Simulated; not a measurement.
# S2Ta, r2SCAN: a self-consistent calculation at fixed positions

Program: an electronic-structure code (development build), plane waves with its own PAW datasets. The cell matches entry 1538041 of the Crystallography Open Database, at 1.004 times its volume per atom.

## Input

Lengths are in Å, energies in eV and positions fractional. Keys for the starting density, mixing and convergence are left out.

```yaml
crystal:
  lattice:
    - [6.3994177, 0.0, 0.0]
    - [5.53198114, 3.21710445, 0.0]
    - [5.53198114, 1.49160512, 2.85041481]
  atoms:
    - { symbol: S, position: [0.25, 0.25, 0.25] }
    - { symbol: S, position: [0.75, 0.75, 0.75] }
    - { symbol: Ta, position: [0.0, 0.0, 0.0] }
kpoints:
  mp_grid: { grid: [6, 6, 6], shift: [0.5, 0.5, 0.5] }
magnetization:
  spin_polarized: false
scf:
  occupations: { method: fermi_dirac }
  lower_state_search: "off"
hamiltonian:
  pseudopotentials: { kind: paw }
  xc: r2scan
basis:
  ecutwfc: 500
```

## Result

- Free energy: -11759.4406 eV per cell, -3919.8135 eV per atom (its zero depends on the PAW datasets)
- Energy extrapolated to zero smearing: -11759.4080 eV per cell
- Valence electrons: 25
- k-points at the start of the run: 28
- Spin: not polarised

Electrons near each atom are the smooth valence density's integral over a sphere (radii in Å: S 1.32, Ta 1.40). The spheres may overlap, only waves up to 11 Å⁻¹ are summed, and the values aren't ionic charges.

| Atom | Electrons |
|---|---|
| S 1 | 5.52 |
| S 2 | 5.52 |
| Ta 3 | 11.34 |

Long-wave Fourier components of the smooth valence density, as the integral over the cell of the density times exp(-iG·r), in electrons:

| h k l | d, Å | Re | Im |
|---|---|---|---|
| 1 1 1 | 6.103 | 10.7 | 0.00 |
| 2 2 2 | 3.052 | 1.21 | 0.00 |
| 0 0 1 | 2.850 | 6.13 | 0.00 |
| 1 0 0 | 2.850 | 6.13 | 0.00 |
| 0 1 0 | 2.850 | 6.13 | 0.00 |
| 0 1 1 | 2.752 | 1.38 | 0.00 |
| 1 1 0 | 2.752 | 1.38 | 0.00 |
| 1 0 1 | 2.752 | 1.38 | 0.00 |
| 1 1 2 | 2.441 | 8.28 | 0.00 |
| 2 1 1 | 2.441 | 8.28 | 0.00 |
| 1 2 1 | 2.441 | 8.28 | 0.00 |
| 2 2 1 | 2.267 | 4.23 | 0.00 |
| 1 2 2 | 2.267 | 4.23 | 0.00 |
| 2 1 2 | 2.267 | 4.23 | 0.00 |

This state isn't known to be the ground state.
